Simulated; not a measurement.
# H2Br2, HSE06 with spin-orbit coupling: a self-consistent calculation at fixed positions

Program: an electronic-structure code (development build), plane waves with its own PAW datasets. The cell is strained, with displaced atoms. It was generated, and needn't be a real material.

## Input

Lengths are in Å, energies in eV and positions fractional. Keys for the starting density, mixing and convergence are left out.

```yaml
crystal:
  lattice:
    - [-2.748594, -0.02256, 3.081856]
    - [-0.037078, -5.6157, 0.008431]
    - [2.760045, 0.013369, 3.092035]
  atoms:
    - { symbol: H, position: [0.993623, 0.837298, 0.072035] }
    - { symbol: H, position: [0.05723, 0.332841, 0.91375] }
    - { symbol: Br, position: [0.756071, 0.021015, 0.272874] }
    - { symbol: Br, position: [0.197062, 0.516438, 0.748256] }
kpoints:
  mp_grid: { grid: [3, 2, 3], shift: [0, 0, 0] }
magnetization:
  noncollinear: true
  spin_orbit: true
scf:
  occupations: { method: fermi_dirac, width: 0.0343 }
hamiltonian:
  pseudopotentials: { kind: paw_fr }
  xc: hse06
basis:
  ecutwfc: 420
```

## Result

The hybrid ran on the mesh above. Its free energy and density were then corrected to a 5×3×5 mesh, by adding the change that a PBE run showed between the two meshes.

- Free energy: -5601.0976 eV per cell, -1400.2744 eV per atom (its zero depends on the PAW datasets)
- Valence electrons: 16
- k-points at the start of the run: 10
- Spin: spinor wavefunctions, with every site's spin moment under 0.01 μB

Electrons near each atom are the smooth valence density's integral over a sphere (radii in Å: H 0.66, Br 1.40). The spheres may overlap, only waves up to 11 Å⁻¹ are summed, and the values aren't ionic charges.

| Atom | Electrons |
|---|---|
| H 1 | 0.57 |
| H 2 | 0.78 |
| Br 3 | 6.10 |
| Br 4 | 6.29 |

Long-wave Fourier components of the smooth valence density, as its integral over the cell times exp(-iG·r), in electrons:

| h k l | d, Å | Re | Im |
|---|---|---|---|
| 0 1 0 | 5.615 | 0.00 | -0.17 |
| 0 0 1 | 4.118 | 0.59 | 0.08 |
| 1 0 0 | 4.103 | 2.95 | 0.10 |
| 0 1 -1 | 3.333 | -0.16 | 7.07 |
| 1 1 0 | 3.331 | -0.45 | 6.74 |
| 0 1 1 | 3.308 | -0.68 | -6.88 |
| 1 -1 0 | 3.294 | -1.39 | 6.49 |
| 1 0 1 | 3.087 | 6.63 | 0.33 |
| 0 2 0 | 2.808 | 4.49 | -0.16 |
| 1 0 -1 | 2.754 | -3.95 | -1.18 |
| 1 1 1 | 2.709 | 0.15 | -1.43 |
| 1 -1 1 | 2.702 | -0.09 | -1.17 |
| 1 1 -1 | 2.486 | -0.35 | 0.96 |
| 1 -1 -1 | 2.460 | 0.30 | 0.55 |

This state isn't known to be the ground state.
